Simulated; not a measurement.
# Si2SrV2, r2SCAN: a self-consistent calculation at fixed positions

Program: an electronic-structure code (development build), plane waves with its own PAW datasets. The cell is a known structure type with other elements put in, at an estimated volume. It was generated, and needn't be a real material.

## Input

Lengths are in Å, energies in eV and positions fractional. Keys for the starting density, mixing and convergence are left out.

```yaml
crystal:
  lattice:
    - [0.0, 4.306857, 0.0]
    - [4.306857, 0.0, 0.0]
    - [2.153428, 2.153428, -4.934399]
  atoms:
    - { symbol: Si, position: [0.375, 0.375, 0.25] }
    - { symbol: Si, position: [0.625, 0.625, 0.75] }
    - { symbol: Sr, position: [0.0, 0.0, 0.0] }
    - { symbol: V, position: [0.75, 0.25, 0.5], spin: 2.0 }
    - { symbol: V, position: [0.25, 0.75, 0.5], spin: -2.0 }
kpoints:
  mp_grid: { grid: [5, 5, 4], shift: [0.0, 0.0, 0.5] }
magnetization:
  spin_polarized: true
scf:
  occupations: { method: gaussian, width: 0.1608 }
hamiltonian:
  pseudopotentials: { kind: paw }
  xc: r2scan
basis:
  ecutwfc: 500
```

## Result

- Free energy: -10668.4331 eV per cell, -2133.6866 eV per atom (its zero depends on the PAW datasets)
- Energy extrapolated to zero smearing: -10668.4106 eV per cell
- Valence electrons: 44
- k-points at the start of the run: 30
- Spin: collinear
- Total spin moment of the cell: about 0.0 μB

Electrons near each atom are the smooth valence density's integral over a sphere (radii in Å: Si 1.40, Sr 1.40, V 1.40). The spheres may overlap, only waves up to 11 Å⁻¹ are summed, and the values aren't ionic charges. The spin moments are the program's own, from other spheres that don't overlap.

| Atom | Electrons | Spin moment, μB |
|---|---|---|
| Si 1 | 3.68 | 0.00 |
| Si 2 | 3.68 | 0.00 |
| Sr 3 | 8.14 | 0.00 |
| V 4 | 12.24 | 1.43 |
| V 5 | 12.24 | -1.43 |

Long-wave Fourier components of the smooth valence density, as its integral over the cell times exp(-iG·r), in electrons:

| h k l | d, Å | Re | Im |
|---|---|---|---|
| 0 0 1 | 4.934 | -14.6 | 0.00 |
| 0 1 1 | 3.947 | 3.30 | 0.00 |
| 0 1 0 | 3.947 | 3.30 | 0.00 |
| 1 0 0 | 3.947 | 3.30 | 0.00 |
| 1 0 1 | 3.947 | 3.30 | 0.00 |
| 1 1 1 | 3.045 | -9.75 | 0.00 |
| 1 -1 0 | 3.045 | -9.75 | 0.00 |
| 0 1 2 | 2.614 | 4.90 | 0.00 |
| 0 1 -1 | 2.614 | 4.90 | 0.00 |
| 1 0 2 | 2.614 | 4.90 | 0.00 |
| 1 0 -1 | 2.614 | 4.90 | 0.00 |
| 1 1 2 | 2.592 | 18.6 | 0.00 |
| 1 -1 -1 | 2.592 | 18.6 | 0.00 |
| 1 1 0 | 2.592 | 18.6 | 0.00 |

This state isn't known to be the ground state.
